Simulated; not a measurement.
# Ba2WNiO6, r2SCAN: a self-consistent calculation at fixed positions

Program: an electronic-structure code (development build), plane waves with its own PAW datasets. The cell is strained, with displaced atoms. It was generated, and needn't be a real material.

## Input

Lengths are in Å, energies in eV and positions fractional. Keys for the starting density, mixing and convergence are left out.

```yaml
crystal:
  lattice:
    - [-0.115654, 3.952259, 4.043636]
    - [4.055608, -0.165092, 4.093074]
    - [3.938944, 3.885033, -0.048428]
  atoms:
    - { symbol: Ba, position: [0.246617, 0.260986, 0.24911] }
    - { symbol: Ba, position: [0.741548, 0.745933, 0.764609] }
    - { symbol: W, position: [0.00346, 0.995075, 0.991101] }
    - { symbol: Ni, position: [0.501043, 0.513357, 0.490772] }
    - { symbol: O, position: [0.759088, 0.2392, 0.252127] }
    - { symbol: O, position: [0.245208, 0.754121, 0.263465] }
    - { symbol: O, position: [0.229349, 0.758054, 0.769138] }
    - { symbol: O, position: [0.748539, 0.254692, 0.742616] }
    - { symbol: O, position: [0.234722, 0.265364, 0.738866] }
    - { symbol: O, position: [0.744548, 0.745863, 0.271782] }
kpoints:
  mp_grid: { grid: [4, 4, 4], shift: [0.0, 0.5, 0.5] }
magnetization:
  spin_polarized: false
scf:
  occupations: { method: fermi_dirac }
  lower_state_search: "off"
hamiltonian:
  pseudopotentials: { kind: paw }
  xc: r2scan
basis:
  ecutwfc: 500
```

## Result

- Free energy: -31590.9909 eV per cell, -3159.0991 eV per atom (its zero depends on the PAW datasets)
- Energy extrapolated to zero smearing: -31590.9164 eV per cell
- Valence electrons: 88
- k-points at the start of the run: 32
- Spin: not polarised

Electrons near each atom are the smooth valence density's integral over a sphere (radii in Å: Ba 1.40, W 1.40, Ni 1.38, O 0.95). The spheres may overlap, only waves up to 11 Å⁻¹ are summed, and the values aren't ionic charges.

| Atom | Electrons |
|---|---|
| Ba 1 | 7.40 |
| Ba 2 | 7.40 |
| W 3 | 12.80 |
| Ni 4 | 17.89 |
| O 5 | 5.69 |
| O 6 | 5.71 |
| O 7 | 5.77 |
| O 8 | 5.70 |
| O 9 | 5.68 |
| O 10 | 5.70 |

Long-wave Fourier components of the smooth valence density, as its integral over the cell times exp(-iG·r), in electrons:

| h k l | d, Å | Re | Im |
|---|---|---|---|
| 0 1 0 | 4.803 | -6.07 | 1.61 |
| 1 0 0 | 4.726 | -4.25 | -0.01 |
| 0 0 1 | 4.620 | -6.23 | -0.43 |
| 1 1 1 | 4.546 | -5.02 | 1.08 |
| 1 1 0 | 4.092 | 24.0 | -1.38 |
| 0 1 1 | 4.050 | 24.1 | 0.50 |
| 1 0 1 | 3.995 | 23.9 | 1.15 |
| 1 -1 0 | 2.930 | 17.9 | 1.28 |
| 0 1 -1 | 2.894 | 17.5 | -1.17 |
| 1 0 -1 | 2.880 | 17.6 | -2.32 |
| 1 2 1 | 2.877 | 17.3 | -1.22 |
| 2 1 1 | 2.825 | 17.2 | -0.51 |
| 1 1 2 | 2.766 | 16.6 | 1.56 |
| 1 2 0 | 2.489 | -5.12 | 2.37 |

This state isn't known to be the ground state.
